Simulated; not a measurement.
# B2N4Li6, r2SCAN: a self-consistent calculation at fixed positions

Program: an electronic-structure code (development build), plane waves with its own PAW datasets. The cell is a known structure type with other elements put in, at an estimated volume, with no exact symmetry. It was generated, and needn't be a real material.

## Input

Lengths are in Å, energies in eV and positions fractional. Keys for the starting density, mixing and convergence are left out.

```yaml
crystal:
  lattice:
    - [4.7371856, 0.00891056, 0.01210876]
    - [0.00891056, 4.79823204, 0.01212958]
    - [0.01371381, 0.0137376, 5.31908822]
  atoms:
    - { symbol: B, position: [0.017595, 0.993659, 0.005065] }
    - { symbol: B, position: [0.499458, 0.472058, 0.489156] }
    - { symbol: "N", position: [0.310758, 0.288193, 0.520631] }
    - { symbol: "N", position: [0.194228, 0.794825, 0.0] }
    - { symbol: "N", position: [0.71201, 0.703956, 0.513843] }
    - { symbol: "N", position: [0.796314, 0.208321, 0.006988] }
    - { symbol: Li, position: [0.982967, 0.493708, 0.228086] }
    - { symbol: Li, position: [0.993451, 0.508275, 0.752843] }
    - { symbol: Li, position: [0.500892, 0.021334, 0.25444] }
    - { symbol: Li, position: [0.499427, 0.987418, 0.767054] }
    - { symbol: Li, position: [0.005151, 0.018061, 0.497971] }
    - { symbol: Li, position: [0.512167, 0.490114, 0.989405] }
kpoints:
  mp_grid: { grid: [4, 4, 4], shift: [0.0, 0.5, 0.0] }
magnetization:
  spin_polarized: false
scf:
  occupations: { method: fermi_dirac, width: 0.0735 }
  lower_state_search: "off"
hamiltonian:
  pseudopotentials: { kind: paw }
  xc: r2scan
basis:
  ecutwfc: 500
```

## Result

- Free energy: -3093.2806 eV per cell, -257.7734 eV per atom (its zero depends on the PAW datasets)
- Energy extrapolated to zero smearing: -3093.2806 eV per cell
- Valence electrons: 44
- k-points at the start of the run: 32
- Spin: not polarised

Electrons near each atom are the smooth valence density's integral over a sphere (radii in Å: B 1.15, N 1.02, Li 1.40). The spheres may overlap, only waves up to 11 Å⁻¹ are summed, and the values aren't ionic charges.

| Atom | Electrons |
|---|---|
| B 1 | 4.30 |
| B 2 | 4.18 |
| N 3 | 5.22 |
| N 4 | 5.22 |
| N 5 | 4.92 |
| N 6 | 5.02 |
| Li 7 | 3.16 |
| Li 8 | 3.19 |
| Li 9 | 3.11 |
| Li 10 | 3.17 |
| Li 11 | 3.05 |
| Li 12 | 3.11 |

Long-wave Fourier components of the smooth valence density, as its integral over the cell times exp(-iG·r), in electrons:

| h k l | d, Å | Re | Im |
|---|---|---|---|
| 0 0 1 | 5.319 | 0.58 | 0.73 |
| 0 1 0 | 4.798 | 0.05 | -0.84 |
| 1 0 0 | 4.737 | 0.07 | 0.57 |
| 0 1 1 | 3.572 | 2.58 | 0.07 |
| 0 1 -1 | 3.554 | 3.81 | 0.88 |
| 1 0 1 | 3.547 | 4.68 | -0.42 |
| 1 0 -1 | 3.529 | 3.74 | 0.40 |
| 1 1 0 | 3.377 | 0.04 | 0.16 |
| 1 -1 0 | 3.365 | -0.01 | -2.05 |
| 1 1 1 | 2.861 | 12.3 | -1.09 |
| 1 -1 1 | 2.844 | -13.1 | 0.85 |
| 1 -1 -1 | 2.844 | -12.8 | -0.81 |
| 1 1 -1 | 2.842 | 12.2 | 0.53 |
| 0 0 2 | 2.659 | 11.0 | -1.22 |

This state isn't known to be the ground state.
